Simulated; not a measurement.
# C8Si6, LDA: a self-consistent calculation at fixed positions

Program: an electronic-structure code (development build), plane waves with its own PAW datasets. The cell is a known structure type with other elements put in, at an estimated volume. It was generated, and needn't be a real material.

## Input

Lengths are in Å, energies in eV and positions fractional. Keys for the starting density, mixing and convergence are left out.

```yaml
crystal:
  lattice:
    - [-3.282809, 3.282809, 3.282809]
    - [3.282809, -3.282809, 3.282809]
    - [3.282809, 3.282809, -3.282809]
  atoms:
    - { symbol: C, position: [0.5552, 0.5552, 0.5552] }
    - { symbol: C, position: [0.4448, 0.5, 0.0] }
    - { symbol: C, position: [0.5, 0.0, 0.9448] }
    - { symbol: C, position: [0.0, 0.4448, 0.5] }
    - { symbol: C, position: [0.9448, 0.5, 0.0] }
    - { symbol: C, position: [0.0552, 0.0552, 0.0552] }
    - { symbol: C, position: [0.0, 0.9448, 0.5] }
    - { symbol: C, position: [0.5, 0.0, 0.4448] }
    - { symbol: Si, position: [0.25, 0.125, 0.875] }
    - { symbol: Si, position: [0.875, 0.25, 0.125] }
    - { symbol: Si, position: [0.75, 0.375, 0.625] }
    - { symbol: Si, position: [0.625, 0.75, 0.375] }
    - { symbol: Si, position: [0.125, 0.875, 0.25] }
    - { symbol: Si, position: [0.375, 0.625, 0.75] }
kpoints:
  mp_grid: { grid: [4, 4, 4], shift: [0.5, 0.5, 0.5] }
magnetization:
  spin_polarized: false
scf:
  occupations: { method: gaussian, width: 0.0725 }
  lower_state_search: "off"
hamiltonian:
  pseudopotentials: { kind: paw }
  xc: lda
basis:
  ecutwfc: 420
```

## Result

- Free energy: -5585.3811 eV per cell, -398.9558 eV per atom (its zero depends on the PAW datasets)
- Energy extrapolated to zero smearing: -5585.3747 eV per cell
- Valence electrons: 56
- k-points at the start of the run: 6
- Spin: not polarised

Electrons near each atom are the smooth valence density's integral over a sphere (radii in Å: C 1.06, Si 1.40). The spheres may overlap, only waves up to 11 Å⁻¹ are summed, and the values aren't ionic charges.

| Atom | Electrons |
|---|---|
| C 1 | 4.15 |
| C 2 | 4.15 |
| C 3 | 4.15 |
| C 4 | 4.15 |
| C 5 | 4.15 |
| C 6 | 4.15 |
| C 7 | 4.15 |
| C 8 | 4.15 |
| Si 9 | 5.22 |
| Si 10 | 5.22 |
| Si 11 | 5.22 |
| Si 12 | 5.22 |
| Si 13 | 5.22 |
| Si 14 | 5.22 |

Long-wave Fourier components of the smooth valence density, as its integral over the cell times exp(-iG·r), in electrons:

| h k l | d, Å | Re | Im |
|---|---|---|---|
| 0 1 1 | 2.680 | 0.60 | -5.04 |
| 0 1 -2 | 2.680 | 0.60 | -5.04 |
| 0 2 -1 | 2.680 | -0.60 | -5.04 |
| 1 0 1 | 2.680 | 0.60 | -5.04 |
| 1 0 -2 | 2.680 | -0.60 | 5.04 |
| 1 1 0 | 2.680 | 0.60 | -5.04 |
| 1 1 -2 | 2.680 | -0.60 | 5.04 |
| 1 -2 0 | 2.680 | 0.60 | -5.04 |
| 1 -2 1 | 2.680 | -0.60 | 5.04 |
| 2 0 -1 | 2.680 | 0.60 | 5.04 |
| 2 -1 0 | 2.680 | -0.60 | -5.04 |
| 2 -1 -1 | 2.680 | -0.60 | -5.04 |
| 0 0 2 | 2.321 | 11.5 | 0.00 |
| 0 2 0 | 2.321 | 11.5 | 0.00 |

This state isn't known to be the ground state.
